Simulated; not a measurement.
# YbGe2Al2, PBE with spin-orbit coupling: a self-consistent calculation at fixed positions

Program: an electronic-structure code (development build), plane waves with its own PAW datasets. The cell is strained, with displaced atoms. It was generated, and needn't be a real material.

## Input

Lengths are in Å, energies in eV and positions fractional. Keys for the starting density, mixing and convergence are left out.

```yaml
crystal:
  lattice:
    - [2.137604, 3.715286, 0.000317]
    - [-2.13858, 3.715849, 0.000677]
    - [-0.000608, 0.000969, 7.230017]
  atoms:
    - { symbol: Yb, position: [0.0294, 0.938635, 0.989658] }
    - { symbol: Ge, position: [0.345683, 0.352023, 0.733332] }
    - { symbol: Ge, position: [0.668817, 0.691299, 0.240267] }
    - { symbol: Al, position: [0.340643, 0.3257, 0.380536] }
    - { symbol: Al, position: [0.689568, 0.647615, 0.622303] }
kpoints:
  mp_grid: { grid: [5, 5, 3], shift: [0.0, 0.0, 0.5] }
magnetization:
  noncollinear: true
  spin_orbit: true
scf:
  occupations: { method: fermi_dirac }
hamiltonian:
  pseudopotentials: { kind: paw_fr }
  xc: pbe
basis:
  ecutwfc: 420
```

## Result

- Free energy: -23477.7722 eV per cell, -4695.5544 eV per atom (its zero depends on the PAW datasets)
- Energy extrapolated to zero smearing: -23477.7049 eV per cell
- Valence electrons: 58
- k-points at the start of the run: 38
- Spin: spinor wavefunctions, with every site's spin moment under 0.01 μB

Electrons near each atom are the smooth valence density's integral over a sphere (radii in Å: Yb 1.40, Ge 1.40, Al 1.40). The spheres may overlap, only waves up to 11 Å⁻¹ are summed, and the values aren't ionic charges.

| Atom | Electrons |
|---|---|
| Yb 1 | 21.97 |
| Ge 2 | 13.15 |
| Ge 3 | 13.04 |
| Al 4 | 2.01 |
| Al 5 | 2.01 |

Long-wave Fourier components of the smooth valence density, as its integral over the cell times exp(-iG·r), in electrons:

| h k l | d, Å | Re | Im |
|---|---|---|---|
| 0 0 1 | 7.230 | 18.2 | 1.40 |
| 1 1 0 | 3.716 | 6.50 | 5.62 |
| 0 1 0 | 3.707 | 5.51 | 8.26 |
| 1 0 0 | 3.706 | 5.65 | -2.77 |
| 0 0 2 | 3.615 | -3.17 | -1.20 |
| 1 1 1 | 3.305 | 0.41 | 6.28 |
| 1 1 -1 | 3.304 | 34.3 | -2.39 |
| 0 1 1 | 3.299 | 33.4 | 6.54 |
| 0 1 -1 | 3.298 | 0.42 | 9.47 |
| 1 0 -1 | 3.298 | 0.99 | -2.18 |
| 1 0 1 | 3.298 | 34.4 | -1.36 |
| 1 1 2 | 2.591 | 23.1 | 4.71 |
| 1 1 -2 | 2.591 | 22.6 | -1.68 |
| 0 1 2 | 2.588 | 21.1 | 7.61 |

This state isn't known to be the ground state.
